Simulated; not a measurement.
# Fe4O8Ag4, PBE: a self-consistent calculation at fixed positions

Program: an electronic-structure code (development build), plane waves with its own PAW datasets. The cell is a slab in vacuum. It was generated, and needn't be a real material.

## Input

Lengths are in Å, energies in eV and positions fractional. Keys for the starting density, mixing and convergence are left out.

```yaml
crystal:
  lattice:
    - [3.006629, 0.0, 0.0]
    - [-0.466361, 12.291477, 0.0]
    - [0.0, 0.0, 13.808569]
  atoms:
    - { symbol: Fe, position: [0.088713, 0.995942, 0.031906] }
    - { symbol: Fe, position: [0.611876, 0.011128, 0.217055] }
    - { symbol: Fe, position: [0.068338, 0.498856, 0.036194] }
    - { symbol: Fe, position: [0.624882, 0.510676, 0.221353] }
    - { symbol: O, position: [0.588401, 0.090195, 0.09005] }
    - { symbol: O, position: [0.145578, 0.094624, 0.276572] }
    - { symbol: O, position: [0.106282, 0.589644, 0.150144] }
    - { symbol: O, position: [0.617056, 0.598455, 0.342312] }
    - { symbol: O, position: [0.608841, 0.41986, 0.090475] }
    - { symbol: O, position: [0.125471, 0.43171, 0.279822] }
    - { symbol: O, position: [0.083876, 0.920822, 0.153458] }
    - { symbol: O, position: [0.625839, 0.934474, 0.339805] }
    - { symbol: Ag, position: [0.589974, 0.258602, 0.094367] }
    - { symbol: Ag, position: [0.106627, 0.261345, 0.277248] }
    - { symbol: Ag, position: [0.094078, 0.756648, 0.154879] }
    - { symbol: Ag, position: [0.633522, 0.75994, 0.342163] }
kpoints:
  mp_grid: { grid: [6, 2, 1], shift: [0.5, 0.5, 0.0] }
magnetization:
  spin_polarized: false
scf:
  occupations: { method: fermi_dirac }
  lower_state_search: "off"
hamiltonian:
  pseudopotentials: { kind: paw }
  xc: pbe
basis:
  ecutwfc: 420
```

## Result

- Free energy: -52805.2039 eV per cell, -3300.3252 eV per atom (its zero depends on the PAW datasets)
- Energy extrapolated to zero smearing: -52804.7846 eV per cell
- Valence electrons: 188
- k-points at the start of the run: 6
- Spin: not polarised

Electrons near each atom are the smooth valence density's integral over a sphere (radii in Å: Fe 1.40, O 0.95, Ag 1.40). The spheres may overlap, only waves up to 11 Å⁻¹ are summed, and the values aren't ionic charges.

| Atom | Electrons |
|---|---|
| Fe 1 | 15.54 |
| Fe 2 | 16.11 |
| Fe 3 | 15.89 |
| Fe 4 | 16.09 |
| O 5 | 5.60 |
| O 6 | 5.53 |
| O 7 | 5.64 |
| O 8 | 5.44 |
| O 9 | 5.68 |
| O 10 | 5.54 |
| O 11 | 5.64 |
| O 12 | 5.40 |
| Ag 13 | 18.20 |
| Ag 14 | 18.09 |
| Ag 15 | 18.15 |
| Ag 16 | 18.08 |

Long-wave Fourier components of the smooth valence density, as its integral over the cell times exp(-iG·r), in electrons:

| h k l | d, Å | Re | Im |
|---|---|---|---|
| 0 0 1 | 13.809 | 57.3 | -135 |
| 0 1 0 | 12.291 | -0.26 | 0.24 |
| 0 1 1 | 9.181 | 2.49 | -14.5 |
| 0 1 -1 | 9.181 | -3.45 | -15.6 |
| 0 0 2 | 6.904 | -38.0 | -40.6 |
| 0 2 0 | 6.146 | 12.6 | 1.87 |
| 0 1 2 | 6.020 | -12.3 | -3.68 |
| 0 1 -2 | 6.020 | 13.1 | -5.49 |
| 0 2 1 | 5.615 | 25.5 | 2.82 |
| 0 2 -1 | 5.615 | 25.0 | -0.57 |
| 0 0 3 | 4.603 | 15.8 | -7.47 |
| 0 2 2 | 4.590 | 13.6 | -11.8 |
| 0 2 -2 | 4.590 | 14.1 | 16.7 |
| 0 1 3 | 4.311 | 5.29 | -5.64 |

This state isn't known to be the ground state.
